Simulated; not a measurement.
# Sr, PBE: a self-consistent calculation at fixed positions

Program: an electronic-structure code (development build), plane waves with its own PAW datasets. The cell is a known structure type with other elements put in, then strained and with its atoms displaced. It was generated, and needn't be a real material.

## Input

Lengths are in Å, energies in eV and positions fractional. Keys for the starting density, mixing and convergence are left out.

```yaml
crystal:
  lattice:
    - [-2.416487, 2.41426, 2.412943]
    - [2.403357, -2.414895, 2.400448]
    - [2.374164, 2.372572, -2.413578]
  atoms:
    - { symbol: Sr, position: [0.938805, 0.922639, 0.935339] }
kpoints:
  mp_grid: { grid: [5, 5, 5], shift: [0.5, 0.0, 0.5] }
magnetization:
  spin_polarized: false
scf:
  occupations: { method: fermi_dirac, width: 0.0131 }
  lower_state_search: "off"
hamiltonian:
  pseudopotentials: { kind: paw }
  xc: pbe
basis:
  ecutwfc: 420
```

## Result

- Free energy: -3544.2159 eV per cell, -3544.2159 eV per atom (its zero depends on the PAW datasets)
- Energy extrapolated to zero smearing: -3544.2159 eV per cell
- Valence electrons: 10
- k-points at the start of the run: 63
- Spin: not polarised

Electrons near each atom are the smooth valence density's integral over a sphere (radii in Å: Sr 1.40). The spheres may overlap, only waves up to 11 Å⁻¹ are summed, and the values aren't ionic charges.

| Atom | Electrons |
|---|---|
| Sr 1 | 7.96 |

Long-wave Fourier components of the smooth valence density, as its integral over the cell times exp(-iG·r), in electrons:

| h k l | d, Å | Re | Im |
|---|---|---|---|
| 1 -1 0 | 3.411 | 5.19 | -0.53 |
| 1 0 -1 | 3.400 | 5.21 | -0.11 |
| 0 1 -1 | 3.394 | 5.17 | 0.41 |
| 1 0 0 | 3.393 | 4.80 | 1.94 |
| 0 1 0 | 3.381 | 4.59 | 2.42 |
| 0 0 1 | 3.352 | 4.71 | 2.03 |
| 1 1 -1 | 2.407 | 3.10 | 1.55 |
| 1 -1 1 | 2.393 | 3.27 | 1.03 |
| 1 -1 -1 | 2.389 | 2.99 | -1.66 |
| 2 0 -1 | 1.970 | 2.12 | 0.80 |
| 2 -1 0 | 1.968 | 2.17 | 0.63 |
| 2 -1 -1 | 1.968 | 2.24 | -0.28 |
| 1 -2 1 | 1.965 | 2.21 | -0.41 |
| 0 2 -1 | 1.963 | 1.89 | 1.20 |

This state isn't known to be the ground state.
